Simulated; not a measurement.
# K2Cr2Se4, r2SCAN: a self-consistent calculation at fixed positions

Program: an electronic-structure code (development build), plane waves with its own PAW datasets. The cell is a known structure type with other elements put in, at an estimated volume. It was generated, and needn't be a real material.

## Input

Lengths are in Å, energies in eV and positions fractional. Keys for the starting density, mixing and convergence are left out.

```yaml
crystal:
  lattice:
    - [4.389125, 0.0, 0.0]
    - [0.0, 4.939027, 0.0]
    - [0.0, 0.0, 9.727754]
  atoms:
    - { symbol: K, position: [0.25, 0.75, 0.32245] }
    - { symbol: K, position: [0.75, 0.25, 0.67755] }
    - { symbol: Cr, position: [0.75, 0.25, 0.0906] }
    - { symbol: Cr, position: [0.25, 0.75, 0.9094] }
    - { symbol: Se, position: [0.75, 0.75, 0.0557] }
    - { symbol: Se, position: [0.25, 0.25, 0.9443] }
    - { symbol: Se, position: [0.75, 0.25, 0.3473] }
    - { symbol: Se, position: [0.25, 0.75, 0.6527] }
kpoints:
  mp_grid: { grid: [4, 4, 2], shift: [0.5, 0.0, 0.5] }
magnetization:
  spin_polarized: false
scf:
  occupations: { method: fermi_dirac, width: 0.0179 }
  lower_state_search: "off"
hamiltonian:
  pseudopotentials: { kind: paw }
  xc: r2scan
basis:
  ecutwfc: 500
```

## Result

- Free energy: -31765.7708 eV per cell, -3970.7214 eV per atom (its zero depends on the PAW datasets)
- Energy extrapolated to zero smearing: -31765.7617 eV per cell
- Valence electrons: 110
- k-points at the start of the run: 6
- Spin: not polarised

Electrons near each atom are the smooth valence density's integral over a sphere (radii in Å: K 1.40, Cr 1.40, Se 1.40). The spheres may overlap, only waves up to 11 Å⁻¹ are summed, and the values aren't ionic charges.

| Atom | Electrons |
|---|---|
| K 1 | 7.85 |
| K 2 | 7.85 |
| Cr 3 | 13.17 |
| Cr 4 | 13.17 |
| Se 5 | 15.16 |
| Se 6 | 15.16 |
| Se 7 | 14.96 |
| Se 8 | 14.96 |

Long-wave Fourier components of the smooth valence density, as its integral over the cell times exp(-iG·r), in electrons:

| h k l | d, Å | Re | Im |
|---|---|---|---|
| 0 0 1 | 9.728 | 26.2 | 0.00 |
| 0 0 2 | 4.864 | 12.7 | 0.00 |
| 0 1 1 | 4.404 | -13.2 | 0.00 |
| 0 1 -1 | 4.404 | 13.2 | 0.00 |
| 1 0 1 | 4.001 | 30.2 | 0.00 |
| 1 0 -1 | 4.001 | -30.2 | 0.00 |
| 0 1 2 | 3.466 | 10.2 | 0.00 |
| 0 1 -2 | 3.466 | -10.2 | 0.00 |
| 1 1 0 | 3.281 | 30.5 | 0.00 |
| 1 -1 0 | 3.281 | -30.5 | 0.00 |
| 1 0 2 | 3.259 | 19.6 | 0.00 |
| 1 0 -2 | 3.259 | -19.6 | 0.00 |
| 0 0 3 | 3.243 | 41.5 | 0.00 |
| 1 1 1 | 3.109 | -22.3 | 0.00 |

This state isn't known to be the ground state.
